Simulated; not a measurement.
# Hf6MgP4, PBE with spin-orbit coupling: a self-consistent calculation at fixed positions

Program: an electronic-structure code (development build), plane waves with its own PAW datasets. The cell is a known structure type with other elements put in, then strained and with its atoms displaced. It was generated, and needn't be a real material.

## Input

Lengths are in Å, energies in eV and positions fractional. Keys for the starting density, mixing and convergence are left out.

```yaml
crystal:
  lattice:
    - [3.575497, 6.375102, -0.079377]
    - [-3.677914, 6.434233, -0.003021]
    - [-0.039051, -0.02433, 3.774572]
  atoms:
    - { symbol: Hf, position: [0.528215, 0.918915, 0.992367] }
    - { symbol: Hf, position: [0.929686, 0.531756, 0.998401] }
    - { symbol: Hf, position: [0.532837, 0.537111, 0.001053] }
    - { symbol: Hf, position: [0.216945, 0.596271, 0.496604] }
    - { symbol: Hf, position: [0.603523, 0.204256, 0.501378] }
    - { symbol: Hf, position: [0.192238, 0.211207, 0.491231] }
    - { symbol: Mg, position: [0.000732, 0.998087, 0.987309] }
    - { symbol: P, position: [0.7997, 0.364784, 0.483442] }
    - { symbol: P, position: [0.353573, 0.830759, 0.510001] }
    - { symbol: P, position: [0.805221, 0.811536, 0.487935] }
    - { symbol: P, position: [0.349272, 0.344353, 0.979043] }
kpoints:
  mp_grid: { grid: [3, 3, 5], shift: [0.5, 0.0, 0.0] }
magnetization:
  noncollinear: true
  spin_orbit: true
scf:
  occupations: { method: fermi_dirac, width: 0.051 }
hamiltonian:
  pseudopotentials: { kind: paw_fr }
  xc: pbe
total_charge: 1
basis:
  ecutwfc: 420
```

## Result

- Free energy: -99410.6466 eV per cell, -9037.3315 eV per atom (its zero depends on the PAW datasets)
- Energy extrapolated to zero smearing: -99410.6126 eV per cell
- Valence electrons: 185
- k-points at the start of the run: 23
- Spin: spinor wavefunctions, with every site's spin moment under 0.01 μB

Electrons near each atom are the smooth valence density's integral over a sphere (radii in Å: Hf 1.40, Mg 1.40, P 1.39). The spheres may overlap, only waves up to 11 Å⁻¹ are summed, and the values aren't ionic charges.

| Atom | Electrons |
|---|---|
| Hf 1 | 24.40 |
| Hf 2 | 24.36 |
| Hf 3 | 24.59 |
| Hf 4 | 24.58 |
| Hf 5 | 24.64 |
| Hf 6 | 24.45 |
| Mg 7 | 8.84 |
| P 8 | 5.20 |
| P 9 | 5.14 |
| P 10 | 4.99 |
| P 11 | 5.52 |

Long-wave Fourier components of the smooth valence density, as its integral over the cell times exp(-iG·r), in electrons:

| h k l | d, Å | Re | Im |
|---|---|---|---|
| 1 1 0 | 6.404 | -17.3 | 6.35 |
| 0 1 0 | 6.355 | -24.8 | -9.45 |
| 1 0 0 | 6.266 | -23.5 | -10.6 |
| 0 0 1 | 3.774 | 2.33 | 0.35 |
| 1 2 0 | 3.705 | -12.7 | -2.14 |
| 2 1 0 | 3.653 | -17.1 | -1.27 |
| 1 -1 0 | 3.626 | -13.7 | 4.64 |
| 1 1 -1 | 3.270 | -10.6 | -37.8 |
| 1 0 -1 | 3.268 | -8.27 | 35.8 |
| 0 1 1 | 3.262 | -9.68 | 39.4 |
| 1 1 1 | 3.233 | -11.1 | -37.3 |
| 0 1 -1 | 3.228 | -7.66 | 36.4 |
| 2 2 0 | 3.202 | 25.5 | 41.2 |
| 1 0 1 | 3.198 | -9.85 | 33.6 |

This state isn't known to be the ground state.
